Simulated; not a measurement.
# NCH5, PBE: a self-consistent calculation at fixed positions

Program: an electronic-structure code (development build), plane waves with its own PAW datasets. The system is an isolated atom, molecule or cluster in a periodic box.

## Input

Lengths are in Å, energies in eV and positions fractional. Keys for the starting density, mixing and convergence are left out.

```yaml
crystal:
  lattice:
    - [9.559803, 0.0, 0.0]
    - [0.0, 9.658808, 0.0]
    - [0.0, 0.0, 9.885534]
  atoms:
    - { symbol: "N", position: [0.480156521, 0.527832013, 0.403508654] }
    - { symbol: C, position: [0.487532814, 0.480761985, 0.550407795] }
    - { symbol: H, position: [0.40062698, 0.603479547, 0.41606285] }
    - { symbol: H, position: [0.568399445, 0.581673687, 0.387426191] }
    - { symbol: H, position: [0.466180266, 0.557233465, 0.612573809] }
    - { symbol: H, position: [0.59937302, 0.446925918, 0.563521841] }
    - { symbol: H, position: [0.42657851, 0.396520453, 0.56127257] }
kpoints:
  mp_grid: { grid: [1, 1, 1], shift: [0.0, 0.0, 0.0] }
magnetization:
  spin_polarized: false
scf:
  occupations: { method: fermi_dirac }
  lower_state_search: "off"
hamiltonian:
  pseudopotentials: { kind: paw }
  xc: pbe
basis:
  ecutwfc: 420
```

## Result

- Free energy: -714.7901 eV per cell, -102.1129 eV per atom (its zero depends on the PAW datasets)
- Energy extrapolated to zero smearing: -714.7901 eV per cell
- Valence electrons: 14
- k-points at the start of the run: 1
- Spin: not polarised

Electrons near each atom are the smooth valence density's integral over a sphere (radii in Å: N 1.02, C 1.06, H 0.66). The spheres may overlap, only waves up to 11 Å⁻¹ are summed, and the values aren't ionic charges.

| Atom | Electrons |
|---|---|
| N 1 | 5.36 |
| C 2 | 4.79 |
| H 3 | 0.90 |
| H 4 | 1.00 |
| H 5 | 1.03 |
| H 6 | 0.84 |
| H 7 | 0.99 |

Long-wave Fourier components of the smooth valence density, as its integral over the cell times exp(-iG·r), in electrons:

| h k l | d, Å | Re | Im |
|---|---|---|---|
| 0 0 1 | 9.886 | -11.5 | -1.42 |
| 0 1 0 | 9.659 | -12.7 | 0.73 |
| 1 0 0 | 9.560 | -12.8 | -1.15 |
| 0 1 1 | 6.909 | 11.7 | 0.86 |
| 0 1 -1 | 6.909 | 9.30 | -1.73 |
| 1 0 1 | 6.872 | 10.3 | 2.28 |
| 1 0 -1 | 6.872 | 10.8 | -0.40 |
| 1 1 0 | 6.795 | 11.8 | 0.30 |
| 1 -1 0 | 6.795 | 11.5 | 1.68 |
| 1 1 1 | 5.599 | -10.6 | -1.70 |
| 1 1 -1 | 5.599 | -8.97 | 0.94 |
| 1 -1 1 | 5.599 | -8.20 | -2.37 |
| 1 -1 -1 | 5.599 | -10.8 | -0.07 |
| 0 0 2 | 4.943 | 5.85 | 1.63 |

This state isn't known to be the ground state.
